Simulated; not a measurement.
# Cu2W2O8, PBE +U: a self-consistent calculation at fixed positions

Program: an electronic-structure code (development build), plane waves with its own PAW datasets. The cell is a known structure type with other elements put in, at an estimated volume. It was generated, and needn't be a real material.

## Input

Lengths are in Å, energies in eV and positions fractional. Keys for the starting density, mixing and convergence are left out.

```yaml
crystal:
  lattice:
    - [4.80761279, 0.0, 0.0]
    - [0.0, 5.73703033, 0.0]
    - [-0.09900615, 0.0, 4.97522329]
  atoms:
    - { symbol: Cu, position: [0.5, 0.6849, 0.25] }
    - { symbol: Cu, position: [0.5, 0.3151, 0.75] }
    - { symbol: W, position: [0.0, 0.18, 0.25] }
    - { symbol: W, position: [0.0, 0.82, 0.75] }
    - { symbol: O, position: [0.211, 0.102, 0.941] }
    - { symbol: O, position: [0.789, 0.102, 0.559] }
    - { symbol: O, position: [0.789, 0.898, 0.059] }
    - { symbol: O, position: [0.211, 0.898, 0.441] }
    - { symbol: O, position: [0.25, 0.375, 0.392] }
    - { symbol: O, position: [0.75, 0.375, 0.108] }
    - { symbol: O, position: [0.75, 0.625, 0.608] }
    - { symbol: O, position: [0.25, 0.625, 0.892] }
kpoints:
  mp_grid: { grid: [4, 3, 4], shift: [0.0, 0.5, 0.5] }
magnetization:
  spin_polarized: true
scf:
  occupations: { method: gaussian, width: 0.0456 }
hamiltonian:
  pseudopotentials: { kind: paw }
  xc: pbe
  hubbard:
    projectors: atomic
    sites:
      - { species: Cu, l: d, u_eff: 6.07 }
      - { species: W, l: d, u_eff: 1.86 }
basis:
  ecutwfc: 420
```

## Result

- Free energy: -38551.5293 eV per cell, -3212.6274 eV per atom (its zero depends on the PAW datasets)
- Energy extrapolated to zero smearing: -38551.5293 eV per cell
- Valence electrons: 114
- k-points at the start of the run: 24 (the crystal's symmetry wasn't imposed)
- Spin: collinear
- Total spin moment of the cell: about -2.0 μB

Electrons near each atom are the smooth valence density's integral over a sphere (radii in Å: Cu 1.40, W 1.40, O 0.95). The spheres may overlap, only waves up to 11 Å⁻¹ are summed, and the values aren't ionic charges. The spin moments are the program's own, from other spheres that don't overlap.

| Atom | Electrons | Spin moment, μB |
|---|---|---|
| Cu 1 | 18.27 | -0.65 |
| Cu 2 | 18.27 | -0.65 |
| W 3 | 13.72 | 0.00 |
| W 4 | 13.72 | 0.00 |
| O 5 | 5.77 | -0.06 |
| O 6 | 5.77 | -0.06 |
| O 7 | 5.77 | -0.06 |
| O 8 | 5.77 | -0.06 |
| O 9 | 5.75 | -0.10 |
| O 10 | 5.75 | -0.10 |
| O 11 | 5.75 | -0.10 |
| O 12 | 5.75 | -0.10 |

Long-wave Fourier components of the smooth valence density, as its integral over the cell times exp(-iG·r), in electrons:

| h k l | d, Å | Re | Im |
|---|---|---|---|
| 0 1 0 | 5.737 | -2.07 | 0.00 |
| 1 0 0 | 4.807 | -7.64 | 0.00 |
| 0 1 1 | 3.759 | 8.36 | 0.00 |
| 0 1 -1 | 3.759 | -8.36 | 0.00 |
| 1 1 0 | 3.684 | 23.5 | 0.00 |
| 1 -1 0 | 3.684 | 23.5 | 0.00 |
| 1 1 -1 | 2.983 | 38.3 | 0.00 |
| 1 -1 -1 | 2.983 | -38.3 | 0.00 |
| 1 1 1 | 2.939 | -37.7 | 0.00 |
| 1 -1 1 | 2.939 | 37.7 | 0.00 |
| 0 2 0 | 2.869 | -23.1 | 0.00 |
| 0 0 2 | 2.488 | -23.0 | 0.00 |
| 0 2 1 | 2.485 | -12.8 | 0.00 |
| 0 2 -1 | 2.485 | 12.8 | 0.00 |

This state isn't known to be the ground state.
